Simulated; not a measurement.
# S4K4Ti4, r2SCAN +U: a self-consistent calculation at fixed positions

Program: an electronic-structure code (development build), plane waves with its own PAW datasets. The cell is a known structure type with other elements put in, at an estimated volume. It was generated, and needn't be a real material.

## Input

Lengths are in Å, energies in eV and positions fractional. Keys for the starting density, mixing and convergence are left out.

```yaml
crystal:
  lattice:
    - [2.05432911, 3.55820552, 0.0]
    - [-2.05432811, 3.55820552, 9.377175]
    - [4.10865722, 0.0, 9.377175]
  atoms:
    - { symbol: S, position: [0.375, 0.2917, 0.9583] }
    - { symbol: S, position: [0.875, 0.7917, 0.4583] }
    - { symbol: S, position: [0.12495, 0.20835, 0.54165] }
    - { symbol: S, position: [0.62495, 0.70835, 0.04165] }
    - { symbol: K, position: [0.0, 0.0, 0.0] }
    - { symbol: K, position: [0.5, 0.5, 0.5] }
    - { symbol: K, position: [0.25, 0.75, 0.75] }
    - { symbol: K, position: [0.75, 0.25, 0.25] }
    - { symbol: Ti, position: [0.125, 0.5417, 0.2083], spin: 1.0 }
    - { symbol: Ti, position: [0.625, 0.0417, 0.7083], spin: 1.0 }
    - { symbol: Ti, position: [0.37495, 0.95835, 0.29165], spin: 1.0 }
    - { symbol: Ti, position: [0.87495, 0.45835, 0.79165], spin: 1.0 }
kpoints:
  mp_grid: { grid: [5, 3, 3], shift: [0.5, 0.5, 0.5] }
magnetization:
  spin_polarized: true
scf:
  occupations: { method: fermi_dirac }
hamiltonian:
  pseudopotentials: { kind: paw }
  xc: r2scan
  hubbard:
    projectors: all-electron-ortho-atomic
    sites: [{ species: Ti, l: d, u_eff: 4.98 }]
basis:
  ecutwfc: 500
```

## Result

- Free energy: -19807.4225 eV per cell, -1650.6185 eV per atom (its zero depends on the PAW datasets)
- Energy extrapolated to zero smearing: -19807.4148 eV per cell
- Valence electrons: 108
- k-points at the start of the run: 23 (the crystal's symmetry wasn't imposed)
- Spin: collinear
- Total spin moment of the cell: about 11.9 μB

Electrons near each atom are the smooth valence density's integral over a sphere (radii in Å: S 1.32, K 1.40, Ti 1.40). The spheres may overlap, only waves up to 11 Å⁻¹ are summed, and the values aren't ionic charges. The spin moments are the program's own, from other spheres that don't overlap.

| Atom | Electrons | Spin moment, μB |
|---|---|---|
| S 1 | 5.62 | -0.02 |
| S 2 | 5.62 | -0.02 |
| S 3 | 5.62 | -0.02 |
| S 4 | 5.62 | -0.02 |
| K 5 | 7.90 | 0.12 |
| K 6 | 7.90 | 0.12 |
| K 7 | 7.90 | 0.12 |
| K 8 | 7.90 | 0.12 |
| Ti 9 | 11.13 | 1.81 |
| Ti 10 | 11.13 | 1.81 |
| Ti 11 | 11.13 | 1.81 |
| Ti 12 | 11.13 | 1.81 |

Long-wave Fourier components of the smooth valence density, as its integral over the cell times exp(-iG·r), in electrons:

| h k l | d, Å | Re | Im |
|---|---|---|---|
| 0 2 2 | 4.689 | -28.9 | 0.00 |
| 1 0 0 | 4.013 | 0.00 | 0.03 |
| 1 1 1 | 4.013 | 0.00 | 0.03 |
| 1 1 0 | 3.558 | -0.77 | 0.00 |
| 1 0 1 | 3.558 | -0.79 | -0.01 |
| 0 1 -1 | 3.558 | -0.72 | 0.01 |
| 1 -1 -1 | 3.433 | 0.00 | 0.07 |
| 1 2 2 | 3.433 | 0.00 | 0.07 |
| 1 0 -1 | 3.327 | 16.7 | 0.00 |
| 1 2 1 | 3.327 | -16.7 | 0.00 |
| 1 -1 0 | 3.327 | -16.7 | -0.01 |
| 1 1 2 | 3.327 | 16.7 | 0.01 |
| 0 2 0 | 3.327 | 16.7 | -0.01 |
| 0 0 2 | 3.327 | -16.7 | -0.01 |

This state isn't known to be the ground state.
